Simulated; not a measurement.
# Co6O2, PBE: a self-consistent calculation at fixed positions

Program: an electronic-structure code (development build), plane waves with its own PAW datasets. The cell is a known structure type with other elements put in, then strained and with its atoms displaced. It was generated, and needn't be a real material.

## Input

Lengths are in Å, energies in eV and positions fractional. Keys for the starting density, mixing and convergence are left out.

```yaml
crystal:
  lattice:
    - [2.425966, 4.181184, 0.009226]
    - [-2.398695, 4.165439, 0.004752]
    - [0.0036, 0.006494, 3.850648]
  atoms:
    - { symbol: Co, position: [0.832977, 0.833893, 0.250739] }
    - { symbol: Co, position: [0.169754, 0.666804, 0.751846] }
    - { symbol: Co, position: [0.327726, 0.84274, 0.241274] }
    - { symbol: Co, position: [0.15912, 0.165006, 0.761575] }
    - { symbol: Co, position: [0.833369, 0.337323, 0.242656] }
    - { symbol: Co, position: [0.662797, 0.155714, 0.744921] }
    - { symbol: O, position: [0.34011, 0.326623, 0.242807] }
    - { symbol: O, position: [0.668738, 0.658234, 0.757594] }
kpoints:
  mp_grid: { grid: [4, 4, 5], shift: [0.0, 0.5, 0.0] }
magnetization:
  spin_polarized: false
scf:
  occupations: { method: fermi_dirac }
  lower_state_search: "off"
hamiltonian:
  pseudopotentials: { kind: paw }
  xc: pbe
basis:
  ecutwfc: 420
```

## Result

- Free energy: -31881.2161 eV per cell, -3985.1520 eV per atom (its zero depends on the PAW datasets)
- Energy extrapolated to zero smearing: -31880.8843 eV per cell
- Valence electrons: 114
- k-points at the start of the run: 40
- Spin: not polarised

Electrons near each atom are the smooth valence density's integral over a sphere (radii in Å: Co 1.39, O 0.95). The spheres may overlap, only waves up to 11 Å⁻¹ are summed, and the values aren't ionic charges.

| Atom | Electrons |
|---|---|
| Co 1 | 16.96 |
| Co 2 | 16.93 |
| Co 3 | 16.98 |
| Co 4 | 17.01 |
| Co 5 | 16.95 |
| Co 6 | 16.95 |
| O 7 | 5.42 |
| O 8 | 5.43 |

Long-wave Fourier components of the smooth valence density, as its integral over the cell times exp(-iG·r), in electrons:

| h k l | d, Å | Re | Im |
|---|---|---|---|
| 1 0 0 | 4.189 | 9.78 | -0.05 |
| 1 1 0 | 4.173 | 8.80 | -0.36 |
| 0 1 0 | 4.165 | 10.8 | 0.08 |
| 0 0 1 | 3.851 | 2.53 | -0.01 |
| 1 0 1 | 2.840 | 14.2 | -1.50 |
| 1 1 1 | 2.835 | -14.2 | -1.67 |
| 1 0 -1 | 2.830 | -13.2 | -1.20 |
| 0 1 1 | 2.828 | 13.1 | -0.20 |
| 0 1 -1 | 2.827 | -13.1 | -0.39 |
| 1 1 -1 | 2.825 | 14.1 | -2.69 |
| 2 1 0 | 2.417 | -14.6 | -3.39 |
| 1 -1 0 | 2.412 | -14.7 | -0.70 |
| 1 2 0 | 2.403 | -14.8 | 1.44 |
| 2 0 0 | 2.094 | -32.5 | -0.70 |

This state isn't known to be the ground state.
